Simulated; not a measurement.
# V2Si2Ho2, PBE: a self-consistent calculation at fixed positions

Program: an electronic-structure code (development build), plane waves with its own PAW datasets. The cell is a known structure type with other elements put in, at an estimated volume. It was generated, and needn't be a real material.

## Input

Lengths are in Å, energies in eV and positions fractional. Keys for the starting density, mixing and convergence are left out.

```yaml
crystal:
  lattice:
    - [4.18986286, 0.0, 0.0]
    - [-2.09493193, 3.62853079, 0.0]
    - [0.0, 0.0, 7.44898376]
  atoms:
    - { symbol: V, position: [0.3333, 0.6667, 0.25], spin: 2.0 }
    - { symbol: V, position: [0.6666, 0.3333, 0.75], spin: 2.0 }
    - { symbol: Si, position: [0.3333, 0.6667, 0.75] }
    - { symbol: Si, position: [0.6666, 0.3333, 0.25] }
    - { symbol: Ho, position: [0.0, 0.0, 0.0], spin: 4.0 }
    - { symbol: Ho, position: [0.0, 0.0, 0.5], spin: 4.0 }
kpoints:
  mp_grid: { grid: [5, 5, 3], shift: [0.0, 0.0, 0.0] }
magnetization:
  spin_polarized: true
scf:
  occupations: { method: fermi_dirac }
hamiltonian:
  pseudopotentials: { kind: paw }
  xc: pbe
basis:
  ecutwfc: 420
```

## Result

- Free energy: -29735.8264 eV per cell, -4955.9711 eV per atom (its zero depends on the PAW datasets)
- Energy extrapolated to zero smearing: -29735.6458 eV per cell
- Valence electrons: 76
- k-points at the start of the run: 38 (the crystal's symmetry wasn't imposed)
- Spin: collinear
- Total spin moment of the cell: about 2.2 μB

Electrons near each atom are the smooth valence density's integral over a sphere (radii in Å: V 1.40, Si 1.40, Ho 1.40). The spheres may overlap, only waves up to 11 Å⁻¹ are summed, and the values aren't ionic charges. The spin moments are the program's own, from other spheres that don't overlap.

| Atom | Electrons | Spin moment, μB |
|---|---|---|
| V 1 | 12.33 | -1.81 |
| V 2 | 12.33 | -1.81 |
| Si 3 | 3.63 | 0.04 |
| Si 4 | 3.63 | 0.04 |
| Ho 5 | 18.99 | 3.49 |
| Ho 6 | 18.99 | 3.48 |

Long-wave Fourier components of the smooth valence density, as its integral over the cell times exp(-iG·r), in electrons:

| h k l | d, Å | Re | Im |
|---|---|---|---|
| 0 0 2 | 3.724 | 7.84 | 0.00 |
| 0 1 0 | 3.628 | 19.2 | 0.00 |
| 1 -1 0 | 3.628 | 19.2 | 0.00 |
| 1 0 0 | 3.628 | 19.2 | 0.00 |
| 0 1 1 | 3.262 | 12.9 | 0.00 |
| 0 1 -1 | 3.262 | -12.9 | 0.00 |
| 1 -1 1 | 3.262 | 12.9 | 0.00 |
| 1 -1 -1 | 3.262 | -12.9 | 0.00 |
| 1 0 1 | 3.262 | -12.9 | 0.00 |
| 1 0 -1 | 3.262 | 12.9 | 0.00 |
| 0 1 2 | 2.599 | 32.3 | 0.00 |
| 0 1 -2 | 2.599 | 32.3 | 0.00 |
| 1 -1 2 | 2.599 | 32.3 | 0.00 |
| 1 -1 -2 | 2.599 | 32.3 | 0.00 |

This state isn't known to be the ground state. An open f shell has many self-consistent states, and a run often ends in a higher one.
